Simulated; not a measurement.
# S4Cs2Fe2, a composed functional: a self-consistent calculation at fixed positions

Program: an electronic-structure code (development build), plane waves with its own PAW datasets. The cell matches entry 1534325 of the Crystallography Open Database, at 0.988 times its volume per atom.

## Input

Lengths are in Å, energies in eV and positions fractional. Keys for the starting density, mixing and convergence are left out.

```yaml
crystal:
  lattice:
    - [-3.55036375, 5.93553098, 2.69887398]
    - [3.55036375, -5.93553098, 2.69887398]
    - [3.55036375, 5.93553098, -2.69887398]
  atoms:
    - { symbol: S, position: [0.0, 0.244, 0.244] }
    - { symbol: S, position: [0.0, 0.756, 0.756] }
    - { symbol: Cs, position: [0.329, 0.0, 0.329] }
    - { symbol: Cs, position: [0.671, 0.0, 0.671] }
    - { symbol: Fe, position: [0.242, 0.242, 0.0] }
    - { symbol: Fe, position: [0.758, 0.758, 0.0] }
    - { symbol: S, position: [0.651, 0.5, 0.151] }
    - { symbol: S, position: [0.349, 0.5, 0.849] }
kpoints:
  mp_grid: { grid: [2, 3, 2], shift: [0, 0, 0] }
magnetization:
  spin_polarized: false
scf:
  occupations: { method: fermi_dirac }
hamiltonian:
  pseudopotentials: { kind: paw }
  xc:
    exchange: pbe
    correlation: pbe
    exx: { coeff: 0.179, omega: 0.288 }
basis:
  ecutwfc: 420
```

## Result

The hybrid ran on the mesh above. Its free energy and density were then corrected to a 4×4×3 mesh, by adding the change that a PBE run showed between the two meshes.

- Free energy: -23920.5240 eV per cell, -2990.0655 eV per atom (its zero depends on the PAW datasets)
- Valence electrons: 74
- k-points at the start of the run: 8
- Spin: not polarised

Electrons near each atom are the smooth valence density's integral over a sphere (radii in Å: S 1.32, Cs 1.40, Fe 1.40). The spheres may overlap, only waves up to 11 Å⁻¹ are summed, and the values aren't ionic charges.

| Atom | Electrons |
|---|---|
| S 1 | 5.41 |
| S 2 | 5.41 |
| Cs 3 | 6.70 |
| Cs 4 | 6.70 |
| Fe 5 | 16.08 |
| Fe 6 | 16.08 |
| S 7 | 5.34 |
| S 8 | 5.34 |

Long-wave Fourier components of the smooth valence density, as its integral over the cell times exp(-iG·r), in electrons:

| h k l | d, Å | Re | Im |
|---|---|---|---|
| 0 0 1 | 6.094 | 29.0 | 0.00 |
| 1 -1 0 | 6.094 | 29.0 | 0.00 |
| 1 -1 1 | 5.936 | 28.5 | 0.00 |
| 0 1 -1 | 4.914 | -0.34 | 0.00 |
| 1 0 0 | 4.914 | -0.34 | 0.00 |
| 0 1 0 | 4.297 | 3.51 | 0.00 |
| 1 0 -1 | 4.297 | 3.52 | 0.00 |
| 1 -1 -1 | 3.550 | 32.4 | 0.00 |
| 0 1 -2 | 3.481 | -0.64 | 0.00 |
| 1 0 1 | 3.481 | -0.63 | 0.00 |
| 1 -2 1 | 3.481 | -0.63 | 0.00 |
| 2 -1 0 | 3.481 | -0.64 | 0.00 |
| 1 -1 2 | 3.457 | 26.2 | 0.00 |
| 2 -2 1 | 3.457 | 26.2 | 0.00 |

This state isn't known to be the ground state.
